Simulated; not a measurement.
# Mn2Nb4O8, r2SCAN: a self-consistent calculation at fixed positions

Program: an electronic-structure code (development build), plane waves with its own PAW datasets. The cell is a known structure type with other elements put in, then strained and with its atoms displaced. It was generated, and needn't be a real material.

## Input

Lengths are in Å, energies in eV and positions fractional. Keys for the starting density, mixing and convergence are left out.

```yaml
crystal:
  lattice:
    - [0.007603, 4.456162, 4.576159]
    - [4.443423, 0.08359, 4.500171]
    - [4.546568, 4.48332, -0.019555]
  atoms:
    - { symbol: Mn, position: [0.990176, 0.999393, 0.009456], spin: 4.5 }
    - { symbol: Mn, position: [0.258041, 0.246398, 0.244619], spin: 4.5 }
    - { symbol: Nb, position: [0.616273, 0.629804, 0.631611], spin: -1.0 }
    - { symbol: Nb, position: [0.122255, 0.616072, 0.616057], spin: -1.0 }
    - { symbol: Nb, position: [0.631056, 0.627804, 0.119537], spin: -1.0 }
    - { symbol: Nb, position: [0.635254, 0.132652, 0.630029], spin: 1.0 }
    - { symbol: O, position: [0.39407, 0.390631, 0.392164] }
    - { symbol: O, position: [0.415962, 0.862572, 0.860286] }
    - { symbol: O, position: [0.401616, 0.368702, 0.847874] }
    - { symbol: O, position: [0.858972, 0.409011, 0.864671] }
    - { symbol: O, position: [0.834048, 0.383213, 0.39311] }
    - { symbol: O, position: [0.859732, 0.868752, 0.868496] }
    - { symbol: O, position: [0.396563, 0.833683, 0.369498] }
    - { symbol: O, position: [0.873709, 0.852952, 0.42729] }
kpoints:
  mp_grid: { grid: [4, 4, 4], shift: [0.5, 0.5, 0.0] }
magnetization:
  spin_polarized: true
scf:
  occupations: { method: fermi_dirac }
hamiltonian:
  pseudopotentials: { kind: paw }
  xc: r2scan
basis:
  ecutwfc: 500
```

## Result

- Free energy: -30619.5942 eV per cell, -2187.1139 eV per atom (its zero depends on the PAW datasets)
- Energy extrapolated to zero smearing: -30619.4856 eV per cell
- Valence electrons: 130
- k-points at the start of the run: 32
- Spin: collinear
- Total spin moment of the cell: about 6.8 μB

Electrons near each atom are the smooth valence density's integral over a sphere (radii in Å: Mn 1.40, Nb 1.40, O 0.95). The spheres may overlap, only waves up to 11 Å⁻¹ are summed, and the values aren't ionic charges. The spin moments are the program's own, from other spheres that don't overlap.

| Atom | Electrons | Spin moment, μB |
|---|---|---|
| Mn 1 | 14.02 | 3.97 |
| Mn 2 | 14.00 | 3.98 |
| Nb 3 | 11.57 | -0.71 |
| Nb 4 | 11.67 | -0.52 |
| Nb 5 | 11.64 | -0.60 |
| Nb 6 | 11.74 | 0.57 |
| O 7 | 5.79 | 0.00 |
| O 8 | 5.77 | -0.01 |
| O 9 | 5.78 | 0.02 |
| O 10 | 5.79 | -0.01 |
| O 11 | 5.79 | 0.00 |
| O 12 | 5.78 | 0.01 |
| O 13 | 5.78 | 0.00 |
| O 14 | 5.82 | 0.00 |

Long-wave Fourier components of the smooth valence density, as its integral over the cell times exp(-iG·r), in electrons:

| h k l | d, Å | Re | Im |
|---|---|---|---|
| 0 0 1 | 5.240 | -3.85 | 4.64 |
| 1 1 1 | 5.211 | -5.93 | -5.15 |
| 1 0 0 | 5.196 | -5.93 | 7.11 |
| 0 1 0 | 5.081 | -4.72 | 4.12 |
| 1 1 0 | 4.547 | 0.58 | 1.10 |
| 0 1 1 | 4.489 | 2.47 | -1.08 |
| 1 0 1 | 4.427 | -3.05 | 0.30 |
| 1 0 -1 | 3.229 | 22.4 | 1.15 |
| 2 1 1 | 3.192 | 22.2 | -3.30 |
| 1 1 2 | 3.192 | 22.3 | 3.43 |
| 1 2 1 | 3.161 | 22.3 | 3.72 |
| 0 1 -1 | 3.151 | 22.1 | 0.14 |
| 1 -1 0 | 3.113 | 21.9 | -0.26 |
| 2 1 0 | 2.752 | 17.5 | 20.7 |

This state isn't known to be the ground state.
